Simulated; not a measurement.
# Cr2HB2, r2SCAN: a self-consistent calculation at fixed positions

Program: an electronic-structure code (development build), plane waves with its own PAW datasets. The cell is a known structure type with other elements put in, at an estimated volume. It was generated, and needn't be a real material.

## Input

Lengths are in Å, energies in eV and positions fractional. Keys for the starting density, mixing and convergence are left out.

```yaml
crystal:
  lattice:
    - [2.790042, 0.0, 0.0]
    - [1.395021, -5.248628, 0.0]
    - [0.0, 0.0, -2.818728]
  atoms:
    - { symbol: Cr, position: [0.14686, 0.70628, 0.0] }
    - { symbol: Cr, position: [0.85314, 0.29372, 0.0] }
    - { symbol: H, position: [0.5, 0.0, 0.5] }
    - { symbol: B, position: [0.29401, 0.41198, 0.5] }
    - { symbol: B, position: [0.70599, 0.58802, 0.5] }
kpoints:
  mp_grid: { grid: [7, 4, 6], shift: [0.5, 0.0, 0.5] }
magnetization:
  spin_polarized: false
scf:
  occupations: { method: fermi_dirac }
  lower_state_search: "off"
hamiltonian:
  pseudopotentials: { kind: paw }
  xc: r2scan
basis:
  ecutwfc: 500
```

## Result

- Free energy: -7092.5009 eV per cell, -1418.5002 eV per atom (its zero depends on the PAW datasets)
- Energy extrapolated to zero smearing: -7092.4357 eV per cell
- Valence electrons: 35
- k-points at the start of the run: 45
- Spin: not polarised

Electrons near each atom are the smooth valence density's integral over a sphere (radii in Å: Cr 1.40, H 0.66, B 1.15). The spheres may overlap, only waves up to 11 Å⁻¹ are summed, and the values aren't ionic charges.

| Atom | Electrons |
|---|---|
| Cr 1 | 14.29 |
| Cr 2 | 14.29 |
| H 3 | 0.48 |
| B 4 | 3.85 |
| B 5 | 3.85 |

Long-wave Fourier components of the smooth valence density, as its integral over the cell times exp(-iG·r), in electrons:

| h k l | d, Å | Re | Im |
|---|---|---|---|
| 0 1 0 | 5.249 | -9.80 | 0.00 |
| 0 0 1 | 2.819 | 14.8 | 0.00 |
| 1 0 0 | 2.696 | 9.18 | 0.00 |
| 1 1 0 | 2.696 | 9.18 | 0.00 |
| 0 2 0 | 2.624 | -12.9 | 0.00 |
| 0 1 1 | 2.483 | -3.32 | 0.00 |
| 0 1 -1 | 2.483 | -3.32 | 0.00 |
| 1 2 0 | 2.182 | -12.8 | 0.00 |
| 1 -1 0 | 2.182 | -12.8 | 0.00 |
| 1 0 1 | 1.948 | 8.20 | 0.00 |
| 1 0 -1 | 1.948 | 8.20 | 0.00 |
| 1 1 1 | 1.948 | 8.20 | 0.00 |
| 1 1 -1 | 1.948 | 8.20 | 0.00 |
| 0 2 1 | 1.921 | -11.5 | 0.00 |

This state isn't known to be the ground state.
